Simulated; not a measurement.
# Rb2NaCrF6, r2SCAN: a self-consistent calculation at fixed positions

Program: an electronic-structure code (development build), plane waves with its own PAW datasets. The cell is a slab in vacuum. It was generated, and needn't be a real material.

## Input

Lengths are in Å, energies in eV and positions fractional. Keys for the starting density, mixing and convergence are left out.

```yaml
crystal:
  lattice:
    - [5.694732, 0.0, 0.0]
    - [-0.02929, -6.068105, 0.0]
    - [0.0, 0.0, 16.096003]
  atoms:
    - { symbol: Rb, position: [0.900765, 0.652327, 0.198582] }
    - { symbol: Rb, position: [0.394909, 0.123101, 0.186702] }
    - { symbol: Na, position: [0.411849, 0.628894, 0.061408] }
    - { symbol: Cr, position: [0.904145, 0.118354, 0.06613] }
    - { symbol: F, position: [0.103766, 0.370889, 0.061064] }
    - { symbol: F, position: [0.897227, 0.135027, 0.199301] }
    - { symbol: F, position: [0.646829, 0.862506, 0.060079] }
    - { symbol: F, position: [0.423399, 0.616744, 0.206523] }
    - { symbol: F, position: [0.644419, 0.351072, 0.066883] }
    - { symbol: F, position: [0.124229, 0.874784, 0.05945] }
kpoints:
  mp_grid: { grid: [3, 3, 1], shift: [0.0, 0.0, 0.0] }
magnetization:
  spin_polarized: false
scf:
  occupations: { method: fermi_dirac }
  lower_state_search: "off"
hamiltonian:
  pseudopotentials: { kind: paw }
  xc: r2scan
basis:
  ecutwfc: 500
```

## Result

- Free energy: -16293.3367 eV per cell, -1629.3337 eV per atom (its zero depends on the PAW datasets)
- Energy extrapolated to zero smearing: -16293.1761 eV per cell
- Valence electrons: 83
- k-points at the start of the run: 5
- Spin: not polarised

Electrons near each atom are the smooth valence density's integral over a sphere (radii in Å: Rb 1.40, Na 1.40, Cr 1.40, F 0.96). The spheres may overlap, only waves up to 11 Å⁻¹ are summed, and the values aren't ionic charges.

| Atom | Electrons |
|---|---|
| Rb 1 | 7.46 |
| Rb 2 | 7.47 |
| Na 3 | 8.64 |
| Cr 4 | 13.25 |
| F 5 | 6.70 |
| F 6 | 6.67 |
| F 7 | 6.71 |
| F 8 | 6.70 |
| F 9 | 6.70 |
| F 10 | 6.71 |

Long-wave Fourier components of the smooth valence density, as the integral over the cell of the density times exp(-iG·r), in electrons:

| h k l | d, Å | Re | Im |
|---|---|---|---|
| 0 0 1 | 16.096 | 56.8 | -49.1 |
| 0 0 2 | 8.048 | 11.0 | -52.8 |
| 0 1 0 | 6.068 | 4.15 | -2.34 |
| 1 0 0 | 5.695 | 4.28 | 5.11 |
| 0 1 1 | 5.678 | 3.18 | -4.24 |
| 0 1 -1 | 5.678 | 5.10 | -1.15 |
| 1 0 1 | 5.369 | 6.81 | 2.54 |
| 1 0 -1 | 5.369 | 1.39 | 5.39 |
| 0 0 3 | 5.365 | -4.99 | -27.9 |
| 0 1 2 | 4.845 | -0.14 | -5.59 |
| 0 1 -2 | 4.845 | 6.10 | 1.62 |
| 1 0 2 | 4.649 | 7.00 | -1.22 |
| 1 0 -2 | 4.649 | -0.33 | 4.61 |
| 1 -1 0 | 4.162 | 4.91 | 18.6 |

This state isn't known to be the ground state. Spin polarisation was switched off, and a magnetic state may lie much lower.
